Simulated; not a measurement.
# RuHf, r2SCAN: a self-consistent calculation at fixed positions

Program: an electronic-structure code (development build), plane waves with its own PAW datasets. The cell is a known structure type with other elements put in, at an estimated volume. It was generated, and needn't be a real material.

## Input

Lengths are in Å, energies in eV and positions fractional. Keys for the starting density, mixing and convergence are left out.

```yaml
crystal:
  lattice:
    - [3.204433, 0.0, 0.0]
    - [0.0, 3.204433, 0.0]
    - [0.0, 0.0, 3.204433]
  atoms:
    - { symbol: Ru, position: [0.5, 0.5, 0.5] }
    - { symbol: Hf, position: [0.0, 0.0, 0.0] }
kpoints:
  mp_grid: { grid: [6, 6, 6], shift: [0.5, 0.5, 0.5] }
magnetization:
  spin_polarized: false
scf:
  occupations: { method: fermi_dirac, width: 0.0134 }
  lower_state_search: "off"
hamiltonian:
  pseudopotentials: { kind: paw }
  xc: r2scan
basis:
  ecutwfc: 500
```

## Result

- Free energy: -21625.4877 eV per cell, -10812.7438 eV per atom (its zero depends on the PAW datasets)
- Energy extrapolated to zero smearing: -21625.4877 eV per cell
- Valence electrons: 42
- k-points at the start of the run: 10
- Spin: not polarised

Electrons near each atom are the smooth valence density's integral over a sphere (radii in Å: Ru 1.40, Hf 1.40). The spheres may overlap, only waves up to 11 Å⁻¹ are summed, and the values aren't ionic charges.

| Atom | Electrons |
|---|---|
| Ru 1 | 15.38 |
| Hf 2 | 24.17 |

Long-wave Fourier components of the smooth valence density, as its integral over the cell times exp(-iG·r), in electrons:

| h k l | d, Å | Re | Im |
|---|---|---|---|
| 0 0 1 | 3.204 | 7.86 | 0.00 |
| 0 1 0 | 3.204 | 7.86 | 0.00 |
| 1 0 0 | 3.204 | 7.86 | 0.00 |
| 0 1 1 | 2.266 | 20.8 | 0.00 |
| 0 1 -1 | 2.266 | 20.8 | 0.00 |
| 1 0 1 | 2.266 | 20.8 | 0.00 |
| 1 0 -1 | 2.266 | 20.8 | 0.00 |
| 1 1 0 | 2.266 | 20.8 | 0.00 |
| 1 -1 0 | 2.266 | 20.8 | 0.00 |
| 1 1 1 | 1.850 | 6.11 | 0.00 |
| 1 1 -1 | 1.850 | 6.11 | 0.00 |
| 1 -1 1 | 1.850 | 6.11 | 0.00 |
| 1 -1 -1 | 1.850 | 6.11 | 0.00 |
| 0 0 2 | 1.602 | 12.4 | 0.00 |

This state isn't known to be the ground state.
